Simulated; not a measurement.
# InTlNb2, PBE: a self-consistent calculation at fixed positions

Program: an electronic-structure code (development build), plane waves with its own PAW datasets. The cell is a known structure type with other elements put in, then strained and with its atoms displaced. It was generated, and needn't be a real material.

## Input

Lengths are in Å, energies in eV and positions fractional. Keys for the starting density, mixing and convergence are left out.

```yaml
crystal:
  lattice:
    - [0.013668, -1.896003, 3.153889]
    - [0.893509, -1.656815, -3.14522]
    - [7.347383, -0.022295, 0.01887]
  atoms:
    - { symbol: In, position: [0.51202, 0.001864, 0.498395] }
    - { symbol: Tl, position: [0.000811, 0.995303, 0.001147] }
    - { symbol: Nb, position: [0.768165, 0.539403, 0.685622] }
    - { symbol: Nb, position: [0.235209, 0.455541, 0.31212] }
kpoints:
  mp_grid: { grid: [6, 6, 3], shift: [0.5, 0.0, 0.0] }
magnetization:
  spin_polarized: false
scf:
  occupations: { method: fermi_dirac }
  lower_state_search: "off"
hamiltonian:
  pseudopotentials: { kind: paw }
  xc: pbe
basis:
  ecutwfc: 420
```

## Result

- Free energy: -26141.4317 eV per cell, -6535.3579 eV per atom (its zero depends on the PAW datasets)
- Energy extrapolated to zero smearing: -26141.3857 eV per cell
- Valence electrons: 52
- k-points at the start of the run: 54
- Spin: not polarised

Electrons near each atom are the smooth valence density's integral over a sphere (radii in Å: In 1.40, Tl 1.40, Nb 1.40). The spheres may overlap, only waves up to 11 Å⁻¹ are summed, and the values aren't ionic charges.

| Atom | Electrons |
|---|---|
| In 1 | 12.55 |
| Tl 2 | 11.38 |
| Nb 3 | 11.46 |
| Nb 4 | 11.47 |

Long-wave Fourier components of the smooth valence density, as its integral over the cell times exp(-iG·r), in electrons:

| h k l | d, Å | Re | Im |
|---|---|---|---|
| 0 0 1 | 7.042 | -9.04 | -0.26 |
| 0 0 2 | 3.521 | 5.62 | -0.10 |
| 1 -1 0 | 3.151 | 1.69 | 0.20 |
| 1 0 0 | 3.146 | 0.89 | 0.54 |
| 0 1 1 | 3.135 | 1.29 | 0.22 |
| 1 0 1 | 3.053 | 1.55 | -0.55 |
| 1 -1 -1 | 3.040 | 1.34 | -0.31 |
| 0 1 0 | 3.039 | 1.45 | -0.09 |
| 1 -1 1 | 2.735 | 23.2 | -0.83 |
| 1 0 -1 | 2.720 | 23.4 | -0.76 |
| 0 1 2 | 2.715 | 23.2 | 0.46 |
| 1 0 2 | 2.549 | 6.35 | 0.28 |
| 0 1 -1 | 2.539 | 6.04 | 0.41 |
| 1 -1 -2 | 2.532 | 5.80 | 0.16 |

This state isn't known to be the ground state.
